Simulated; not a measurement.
# ReO6Sr2Zn, a composed functional: a self-consistent calculation at fixed positions

Program: an electronic-structure code (development build), plane waves with its own PAW datasets. The cell is strained, with displaced atoms. It was generated, and needn't be a real material.

## Input

Lengths are in Å, energies in eV and positions fractional. Keys for the starting density, mixing and convergence are left out.

```yaml
crystal:
  lattice:
    - [-0.009527, 5.348991, 0.036664]
    - [5.340395, -0.009527, -0.016959]
    - [2.677603, 2.643425, -3.870085]
  atoms:
    - { symbol: Re, position: [0.489568, 0.508816, 0.011276] }
    - { symbol: O, position: [0.260061, 0.278484, 0.4791] }
    - { symbol: O, position: [0.73648, 0.744726, 0.514066] }
    - { symbol: O, position: [0.243832, 0.325783, 0.982106] }
    - { symbol: O, position: [0.29046, 0.77791, 0.007997] }
    - { symbol: O, position: [0.773894, 0.715091, 0.99234] }
    - { symbol: O, position: [0.713332, 0.237538, 0.990273] }
    - { symbol: Sr, position: [0.743353, 0.256196, 0.501389] }
    - { symbol: Sr, position: [0.244938, 0.740889, 0.50279] }
    - { symbol: Zn, position: [0.002711, 0.00434, 0.001019] }
kpoints:
  mp_grid: { grid: [4, 4, 5], shift: [0.0, 0.0, 0.0] }
magnetization:
  spin_polarized: false
scf:
  occupations: { method: fermi_dirac }
  lower_state_search: "off"
hamiltonian:
  pseudopotentials: { kind: paw }
  xc: { exchange: rpw86, correlation: lda }
basis:
  ecutwfc: 420
```

## Result

- Free energy: -25151.2893 eV per cell, -2515.1289 eV per atom (its zero depends on the PAW datasets)
- Energy extrapolated to zero smearing: -25151.2079 eV per cell
- Valence electrons: 83
- k-points at the start of the run: 42
- Spin: not polarised

Electrons near each atom are the smooth valence density's integral over a sphere (radii in Å: Re 1.40, O 0.95, Sr 1.40, Zn 1.40). The spheres may overlap, only waves up to 11 Å⁻¹ are summed, and the values aren't ionic charges.

| Atom | Electrons |
|---|---|
| Re 1 | 15.85 |
| O 2 | 5.92 |
| O 3 | 5.86 |
| O 4 | 5.99 |
| O 5 | 5.96 |
| O 6 | 5.94 |
| O 7 | 5.88 |
| Sr 8 | 8.14 |
| Sr 9 | 8.17 |
| Zn 10 | 12.10 |

Long-wave Fourier components of the smooth valence density, as its integral over the cell times exp(-iG·r), in electrons:

| h k l | d, Å | Re | Im |
|---|---|---|---|
| 1 0 0 | 4.432 | -3.32 | -0.81 |
| 0 1 1 | 4.412 | -1.63 | 1.02 |
| 0 1 0 | 4.386 | -4.88 | 0.84 |
| 1 0 1 | 4.376 | -2.93 | -0.11 |
| 0 0 1 | 3.880 | 17.6 | 0.06 |
| 1 -1 0 | 3.786 | 16.5 | 2.10 |
| 1 1 1 | 3.772 | 16.9 | -1.35 |
| 1 -1 -1 | 2.729 | 14.1 | 0.99 |
| 1 1 0 | 2.712 | 14.8 | 1.66 |
| 1 1 2 | 2.698 | 13.8 | -1.25 |
| 1 -1 1 | 2.691 | 13.9 | 0.41 |
| 2 0 1 | 2.674 | 16.0 | 1.35 |
| 0 2 1 | 2.670 | 16.6 | -0.86 |
| 1 0 -1 | 2.341 | 1.86 | -0.99 |

This state isn't known to be the ground state.
